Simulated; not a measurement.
# Sn3Rh3Ho3, r2SCAN: a self-consistent calculation at fixed positions

Program: an electronic-structure code (development build), plane waves with its own PAW datasets. The cell is strained, with displaced atoms. It was generated, and needn't be a real material.

## Input

Lengths are in Å, energies in eV and positions fractional. Keys for the starting density, mixing and convergence are left out.

```yaml
crystal:
  lattice:
    - [3.675512, 6.562189, -0.025034]
    - [-3.689294, 6.570146, 0.061682]
    - [-0.043341, 0.010575, 3.732543]
  atoms:
    - { symbol: Sn, position: [0.744473, 0.232558, 0.532528] }
    - { symbol: Sn, position: [0.247831, 0.014912, 0.530428] }
    - { symbol: Sn, position: [0.997271, 0.746728, 0.504467] }
    - { symbol: Rh, position: [0.011979, 0.015387, 0.048765] }
    - { symbol: Ho, position: [0.391924, 0.600399, 0.981973] }
    - { symbol: Ho, position: [0.598011, 0.990182, 0.025292] }
    - { symbol: Ho, position: [0.000934, 0.395769, 0.988105] }
    - { symbol: Rh, position: [0.315114, 0.3258, 0.482944] }
    - { symbol: Rh, position: [0.643427, 0.686635, 0.515684] }
kpoints:
  mp_grid: { grid: [3, 3, 5], shift: [0.0, 0.5, 0.0] }
magnetization:
  spin_polarized: false
scf:
  occupations: { method: fermi_dirac, width: 0.0379 }
  lower_state_search: standard
hamiltonian:
  pseudopotentials: { kind: paw }
  xc: r2scan
basis:
  ecutwfc: 500
```

## Result

- Free energy: -71351.9241 eV per cell, -7927.9916 eV per atom (its zero depends on the PAW datasets)
- Energy extrapolated to zero smearing: -71351.7719 eV per cell
- Valence electrons: 156
- k-points at the start of the run: 23
- Spin: not polarised

Electrons near each atom are the smooth valence density's integral over a sphere (radii in Å: Sn 1.40, Rh 1.40, Ho 1.40). The spheres may overlap, only waves up to 11 Å⁻¹ are summed, and the values aren't ionic charges.

| Atom | Electrons |
|---|---|
| Sn 1 | 12.47 |
| Sn 2 | 12.62 |
| Sn 3 | 12.44 |
| Rh 4 | 16.67 |
| Ho 5 | 18.96 |
| Ho 6 | 19.03 |
| Ho 7 | 19.03 |
| Rh 8 | 16.40 |
| Rh 9 | 16.35 |

Long-wave Fourier components of the smooth valence density, as its integral over the cell times exp(-iG·r), in electrons:

| h k l | d, Å | Re | Im |
|---|---|---|---|
| 1 1 0 | 6.566 | -3.52 | -2.98 |
| 0 1 0 | 6.428 | 4.25 | -1.24 |
| 1 0 0 | 6.417 | 0.47 | -4.05 |
| 1 2 0 | 3.766 | 5.67 | 9.28 |
| 2 1 0 | 3.759 | 7.00 | -11.6 |
| 0 0 1 | 3.732 | 4.32 | 0.62 |
| 1 -1 0 | 3.682 | 8.30 | 20.0 |
| 2 2 0 | 3.283 | 17.9 | 0.07 |
| 0 1 1 | 3.260 | 1.70 | -6.27 |
| 1 1 1 | 3.252 | 11.3 | -1.56 |
| 1 0 -1 | 3.251 | 5.89 | 1.56 |
| 1 1 -1 | 3.237 | 2.74 | -3.71 |
| 0 2 0 | 3.214 | 9.94 | -2.97 |
| 2 0 0 | 3.208 | 14.0 | -4.79 |

This state isn't known to be the ground state.
